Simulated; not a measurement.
# Sm2Li2In8, PBE: a self-consistent calculation at fixed positions

Program: an electronic-structure code (development build), plane waves with its own PAW datasets. The cell is a known structure type with other elements put in, then strained and with its atoms displaced. It was generated, and needn't be a real material.

## Input

Lengths are in Å, energies in eV and positions fractional. Keys for the starting density, mixing and convergence are left out.

```yaml
crystal:
  lattice:
    - [4.573896, -0.001423, -0.016769]
    - [2.289656, -8.68326, -0.006403]
    - [0.02707, 0.001681, -7.321046]
  atoms:
    - { symbol: Sm, position: [0.409671, 0.22149, 0.753744] }
    - { symbol: Sm, position: [0.607182, 0.770554, 0.250766] }
    - { symbol: Li, position: [0.750646, 0.552441, 0.749418] }
    - { symbol: Li, position: [0.287706, 0.440215, 0.260811] }
    - { symbol: In, position: [0.180983, 0.618181, 0.93857] }
    - { symbol: In, position: [0.794865, 0.369384, 0.447029] }
    - { symbol: In, position: [0.806052, 0.379117, 0.050564] }
    - { symbol: In, position: [0.19598, 0.620708, 0.556074] }
    - { symbol: In, position: [0.55548, 0.857678, 0.750035] }
    - { symbol: In, position: [0.407582, 0.15269, 0.253023] }
    - { symbol: In, position: [0.027695, 0.993777, 0.005715] }
    - { symbol: In, position: [0.004013, 0.998735, 0.488182] }
kpoints:
  mp_grid: { grid: [4, 2, 3], shift: [0.0, 0.0, 0.0] }
magnetization:
  spin_polarized: false
scf:
  occupations: { method: fermi_dirac }
  lower_state_search: "off"
hamiltonian:
  pseudopotentials: { kind: paw }
  xc: pbe
basis:
  ecutwfc: 420
```

## Result

- Free energy: -61675.9938 eV per cell, -5139.6662 eV per atom (its zero depends on the PAW datasets)
- Energy extrapolated to zero smearing: -61675.1400 eV per cell
- Valence electrons: 142
- k-points at the start of the run: 14
- Spin: not polarised

Electrons near each atom are the smooth valence density's integral over a sphere (radii in Å: Sm 1.40, Li 1.40, In 1.40). The spheres may overlap, only waves up to 11 Å⁻¹ are summed, and the values aren't ionic charges.

| Atom | Electrons |
|---|---|
| Sm 1 | 13.65 |
| Sm 2 | 13.64 |
| Li 3 | 3.03 |
| Li 4 | 3.04 |
| In 5 | 11.52 |
| In 6 | 11.51 |
| In 7 | 11.50 |
| In 8 | 11.52 |
| In 9 | 11.46 |
| In 10 | 11.47 |
| In 11 | 11.41 |
| In 12 | 11.41 |

Long-wave Fourier components of the smooth valence density, as its integral over the cell times exp(-iG·r), in electrons:

| h k l | d, Å | Re | Im |
|---|---|---|---|
| 0 1 0 | 8.682 | 3.22 | -0.59 |
| 0 0 1 | 7.321 | -0.21 | -0.31 |
| 0 1 -1 | 5.598 | 3.38 | 1.29 |
| 0 1 1 | 5.596 | -4.14 | -0.48 |
| 1 1 0 | 4.424 | 0.76 | -1.50 |
| 1 0 0 | 4.422 | -3.74 | -2.44 |
| 0 2 0 | 4.341 | -3.07 | 0.36 |
| 1 1 1 | 3.798 | -15.9 | -2.02 |
| 1 0 1 | 3.797 | 12.5 | -2.38 |
| 1 1 -1 | 3.774 | 12.1 | -0.72 |
| 1 0 -1 | 3.773 | -10.0 | 0.36 |
| 0 2 -1 | 3.735 | -3.09 | -0.41 |
| 0 2 1 | 3.733 | 5.19 | 1.81 |
| 0 0 2 | 3.660 | 2.35 | 2.52 |

This state isn't known to be the ground state.
